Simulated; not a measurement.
# CeGa3, PBE with spin-orbit coupling: a self-consistent calculation at fixed positions

Program: an electronic-structure code (development build), plane waves with its own PAW datasets. The cell is a known structure type with other elements put in, then strained and with its atoms displaced. It was generated, and needn't be a real material.

## Input

Lengths are in Å, energies in eV and positions fractional. Keys for the starting density, mixing and convergence are left out.

```yaml
crystal:
  lattice:
    - [4.369603, -0.024184, 0.025832]
    - [-0.024184, 4.388579, 0.01816]
    - [0.025832, 0.01816, 4.382088]
  atoms:
    - { symbol: Ce, position: [0.952489, 0.048666, 0.005569] }
    - { symbol: Ga, position: [0.984275, 0.551958, 0.532244] }
    - { symbol: Ga, position: [0.561388, 0.969566, 0.547828] }
    - { symbol: Ga, position: [0.543571, 0.542247, 0.003402] }
kpoints:
  mp_grid: { grid: [4, 4, 4], shift: [0.0, 0.0, 0.0] }
magnetization:
  noncollinear: true
  spin_orbit: true
scf:
  occupations: { method: cold, width: 0.06 }
hamiltonian:
  pseudopotentials: { kind: paw_fr }
  xc: pbe
basis:
  ecutwfc: 420
```

## Result

- Free energy: -17931.8712 eV per cell, -4482.9678 eV per atom (its zero depends on the PAW datasets)
- Energy extrapolated to zero smearing: -17931.8702 eV per cell
- Valence electrons: 51
- k-points at the start of the run: 36
- Spin: spinor wavefunctions, with every site's spin moment under 0.01 μB

Electrons near each atom are the smooth valence density's integral over a sphere (radii in Å: Ce 1.40, Ga 1.40). The spheres may overlap, only waves up to 11 Å⁻¹ are summed, and the values aren't ionic charges.

| Atom | Electrons |
|---|---|
| Ce 1 | 9.48 |
| Ga 2 | 12.02 |
| Ga 3 | 12.10 |
| Ga 4 | 12.03 |

Long-wave Fourier components of the smooth valence density, as its integral over the cell times exp(-iG·r), in electrons:

| h k l | d, Å | Re | Im |
|---|---|---|---|
| 0 1 0 | 4.388 | -2.89 | 6.04 |
| 0 0 1 | 4.382 | -2.60 | 4.86 |
| 1 0 0 | 4.369 | -2.52 | 10.2 |
| 0 1 1 | 3.114 | -5.57 | -2.61 |
| 1 -1 0 | 3.114 | -3.02 | 3.91 |
| 1 0 1 | 3.112 | -6.34 | -0.89 |
| 0 1 -1 | 3.088 | -3.38 | -4.54 |
| 1 1 0 | 3.079 | -5.43 | -0.82 |
| 1 0 -1 | 3.076 | -4.11 | 0.35 |
| 1 -1 1 | 2.541 | 24.1 | -3.05 |
| 1 1 1 | 2.536 | 24.7 | -11.8 |
| 1 -1 -1 | 2.535 | 25.2 | 4.57 |
| 1 1 -1 | 2.503 | 26.3 | -3.30 |
| 0 2 0 | 2.194 | 20.9 | -6.60 |

This state isn't known to be the ground state. An open f shell has many self-consistent states, and a run often ends in a higher one.
